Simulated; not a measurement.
# Nb2S8Cu2Cs4, a composed functional: a self-consistent calculation at fixed positions

Program: an electronic-structure code (development build), plane waves with its own PAW datasets. The cell is a slab in vacuum. It was generated, and needn't be a real material.

## Input

Lengths are in Å, energies in eV and positions fractional. Keys for the starting density, mixing and convergence are left out.

```yaml
crystal:
  lattice:
    - [14.648437, 0.0, 0.0]
    - [0.061075, 5.685481, 0.0]
    - [0.0, 0.0, 21.4298122]
  atoms:
    - { symbol: Nb, position: [0.133529, 0.083383, 0.49207822] }
    - { symbol: Nb, position: [0.637103, 0.395212, 0.49680318] }
    - { symbol: S, position: [0.191188, 0.380569, 0.58793631] }
    - { symbol: S, position: [0.249581, 0.877055, 0.46325681] }
    - { symbol: S, position: [0.083761, 0.437451, 0.41790804] }
    - { symbol: S, position: [0.989699, 0.921184, 0.53277409] }
    - { symbol: S, position: [0.591408, 0.116297, 0.40794006] }
    - { symbol: S, position: [0.512418, 0.618715, 0.51998121] }
    - { symbol: S, position: [0.674327, 0.157549, 0.58033841] }
    - { symbol: S, position: [0.75978, 0.566975, 0.46953675] }
    - { symbol: Cu, position: [0.125458, 0.685358, 0.49563976] }
    - { symbol: Cu, position: [0.626013, 0.868871, 0.49640523] }
    - { symbol: Cs, position: [0.347354, 0.372191, 0.39768702] }
    - { symbol: Cs, position: [0.88101, 0.357673, 0.6033563] }
    - { symbol: Cs, position: [0.3941, 0.082638, 0.59350842] }
    - { symbol: Cs, position: [0.84449, 0.12533, 0.3966437] }
kpoints:
  mp_grid: { grid: [2, 3, 1], shift: [0.0, 0.5, 0.0] }
magnetization:
  spin_polarized: false
scf:
  occupations: { method: gaussian, width: 0.0263 }
  lower_state_search: "off"
hamiltonian:
  pseudopotentials: { kind: paw }
  xc:
    exchange: { pbe: { weight: 1.0, kappa: 0.456, mu: 0.1633 } }
    correlation: pbe
efield:
  axis: 3
  dipole_correction: true
  amplitude: -0.161
basis:
  ecutwfc: 420
```

## Result

- Free energy: -51758.9464 eV per cell, -3234.9341 eV per atom (its zero depends on the PAW datasets)
- Energy extrapolated to zero smearing: -51758.9464 eV per cell
- Valence electrons: 148
- k-points at the start of the run: 4
- Spin: not polarised

Electrons near each atom are the smooth valence density's integral over a sphere (radii in Å: Nb 1.40, S 1.32, Cu 1.40, Cs 1.40). The spheres may overlap, only waves up to 11 Å⁻¹ are summed, and the values aren't ionic charges.

| Atom | Electrons |
|---|---|
| Nb 1 | 11.41 |
| Nb 2 | 11.69 |
| S 3 | 5.05 |
| S 4 | 5.55 |
| S 5 | 5.19 |
| S 6 | 5.22 |
| S 7 | 5.19 |
| S 8 | 5.42 |
| S 9 | 5.33 |
| S 10 | 5.49 |
| Cu 11 | 18.83 |
| Cu 12 | 18.54 |
| Cs 13 | 6.67 |
| Cs 14 | 6.67 |
| Cs 15 | 6.67 |
| Cs 16 | 6.67 |

Long-wave Fourier components of the smooth valence density, as its integral over the cell times exp(-iG·r), in electrons:

| h k l | d, Å | Re | Im |
|---|---|---|---|
| 0 0 1 | 21.430 | -135 | -2.83 |
| 1 0 0 | 14.648 | -0.34 | 1.67 |
| 1 0 1 | 12.093 | -0.04 | -1.19 |
| 1 0 -1 | 12.093 | 0.84 | -1.64 |
| 0 0 2 | 10.715 | 103 | 4.86 |
| 1 0 2 | 8.648 | 0.39 | 0.98 |
| 1 0 -2 | 8.648 | -1.43 | 0.76 |
| 2 0 0 | 7.324 | -8.35 | -48.7 |
| 0 0 3 | 7.143 | -66.0 | -5.81 |
| 2 0 1 | 6.930 | 4.57 | 53.0 |
| 2 0 -1 | 6.930 | 9.91 | 48.8 |
| 1 0 3 | 6.420 | -0.87 | -1.59 |
| 1 0 -3 | 6.420 | 1.95 | 0.58 |
| 2 0 2 | 6.046 | 0.49 | -59.7 |

This state isn't known to be the ground state.
